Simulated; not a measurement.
# Ag2Li4Pb2, r2SCAN: a self-consistent calculation at fixed positions

Program: an electronic-structure code (development build), plane waves with its own PAW datasets. The cell is strained, with displaced atoms. It was generated, and needn't be a real material.

## Input

Lengths are in Å, energies in eV and positions fractional. Keys for the starting density, mixing and convergence are left out.

```yaml
crystal:
  lattice:
    - [-3.295771, -0.004074, 3.318337]
    - [3.299833, 0.019602, 3.322399]
    - [0.023676, 6.637475, 0.015528]
  atoms:
    - { symbol: Ag, position: [0.025333, 0.518514, 0.763714] }
    - { symbol: Ag, position: [0.526272, 0.026669, 0.240207] }
    - { symbol: Li, position: [0.001653, 0.483917, 0.254917] }
    - { symbol: Li, position: [0.499232, 0.999255, 0.739868] }
    - { symbol: Pb, position: [0.021516, 0.001278, 0.000505] }
    - { symbol: Pb, position: [0.522522, 0.484266, 0.506726] }
    - { symbol: Li, position: [0.003768, 0.992447, 0.505484] }
    - { symbol: Li, position: [0.493308, 0.487827, 0.996912] }
kpoints:
  mp_grid: { grid: [4, 4, 3], shift: [0.0, 0.5, 0.0] }
magnetization:
  spin_polarized: false
scf:
  occupations: { method: fermi_dirac, width: 0.0173 }
  lower_state_search: "off"
hamiltonian:
  pseudopotentials: { kind: paw }
  xc: r2scan
basis:
  ecutwfc: 500
```

## Result

- Free energy: -39872.3651 eV per cell, -4984.0456 eV per atom (its zero depends on the PAW datasets)
- Energy extrapolated to zero smearing: -39872.3640 eV per cell
- Valence electrons: 78
- k-points at the start of the run: 24
- Spin: not polarised

Electrons near each atom are the smooth valence density's integral over a sphere (radii in Å: Ag 1.40, Li 1.40, Pb 1.40). The spheres may overlap, only waves up to 11 Å⁻¹ are summed, and the values aren't ionic charges.

| Atom | Electrons |
|---|---|
| Ag 1 | 18.15 |
| Ag 2 | 18.13 |
| Li 3 | 2.67 |
| Li 4 | 2.70 |
| Pb 5 | 12.19 |
| Pb 6 | 12.16 |
| Li 7 | 2.59 |
| Li 8 | 2.64 |

Long-wave Fourier components of the smooth valence density, as the integral over the cell of the density times exp(-iG·r), in electrons:

| h k l | d, Å | Re | Im |
|---|---|---|---|
| 0 0 1 | 6.637 | 2.33 | 0.58 |
| 0 1 0 | 4.682 | -0.06 | -2.23 |
| 1 0 0 | 4.677 | 0.01 | -0.03 |
| 0 1 1 | 3.841 | 9.70 | -24.6 |
| 1 0 -1 | 3.826 | 10.1 | -26.9 |
| 1 0 1 | 3.820 | 19.4 | 21.6 |
| 0 1 -1 | 3.811 | 18.3 | 25.6 |
| 1 1 0 | 3.320 | -9.33 | 6.67 |
| 0 0 2 | 3.319 | -10.2 | -0.31 |
| 1 -1 0 | 3.298 | -10.8 | -2.45 |
| 1 1 1 | 2.975 | -1.13 | 0.18 |
| 1 1 -1 | 2.964 | -2.20 | -0.20 |
| 1 -1 -1 | 2.962 | -1.22 | 0.52 |
| 1 -1 1 | 2.945 | -1.79 | 1.32 |

This state isn't known to be the ground state.
